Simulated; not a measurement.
# Sc3SnB, PBE: a self-consistent calculation at fixed positions

Program: an electronic-structure code (development build), plane waves with its own PAW datasets. The cell matches entry 1511324 of the Crystallography Open Database, at 1.026 times its volume per atom.

## Input

Lengths are in Å, energies in eV and positions fractional. Keys for the starting density, mixing and convergence are left out.

```yaml
crystal:
  lattice:
    - [4.610069, 0.0, 0.0]
    - [0.0, 4.610069, 0.0]
    - [0.0, 0.0, 4.610069]
  atoms:
    - { symbol: Sc, position: [0.0, 0.5, 0.5] }
    - { symbol: Sc, position: [0.5, 0.0, 0.5] }
    - { symbol: Sc, position: [0.5, 0.5, 0.0] }
    - { symbol: Sn, position: [0.0, 0.0, 0.0] }
    - { symbol: B, position: [0.5, 0.5, 0.5] }
kpoints:
  mp_grid: { grid: [4, 4, 4], shift: [0.0, 0.0, 0.0] }
magnetization:
  spin_polarized: false
scf:
  occupations: { method: gaussian, width: 0.0662 }
  lower_state_search: "off"
hamiltonian:
  pseudopotentials: { kind: paw }
  xc: pbe
basis:
  ecutwfc: 420
```

## Result

- Free energy: -12590.5663 eV per cell, -2518.1133 eV per atom (its zero depends on the PAW datasets)
- Energy extrapolated to zero smearing: -12590.5629 eV per cell
- Valence electrons: 50
- k-points at the start of the run: 10
- Spin: not polarised

Electrons near each atom are the smooth valence density's integral over a sphere (radii in Å: Sc 1.40, Sn 1.40, B 1.15). The spheres may overlap, only waves up to 11 Å⁻¹ are summed, and the values aren't ionic charges.

| Atom | Electrons |
|---|---|
| Sc 1 | 9.64 |
| Sc 2 | 9.64 |
| Sc 3 | 9.64 |
| Sn 4 | 12.32 |
| B 5 | 3.00 |

Long-wave Fourier components of the smooth valence density, as its integral over the cell times exp(-iG·r), in electrons:

| h k l | d, Å | Re | Im |
|---|---|---|---|
| 0 0 1 | 4.610 | 0.09 | 0.00 |
| 0 1 0 | 4.610 | 0.09 | 0.00 |
| 1 0 0 | 4.610 | 0.09 | 0.00 |
| 0 1 1 | 3.260 | 3.82 | 0.00 |
| 0 1 -1 | 3.260 | 3.82 | 0.00 |
| 1 0 1 | 3.260 | 3.82 | 0.00 |
| 1 0 -1 | 3.260 | 3.82 | 0.00 |
| 1 1 0 | 3.260 | 3.82 | 0.00 |
| 1 -1 0 | 3.260 | 3.82 | 0.00 |
| 1 1 1 | 2.662 | 23.1 | 0.00 |
| 1 1 -1 | 2.662 | 23.1 | 0.00 |
| 1 -1 1 | 2.662 | 23.1 | 0.00 |
| 1 -1 -1 | 2.662 | 23.1 | 0.00 |
| 0 0 2 | 2.305 | 21.6 | 0.00 |

This state isn't known to be the ground state.
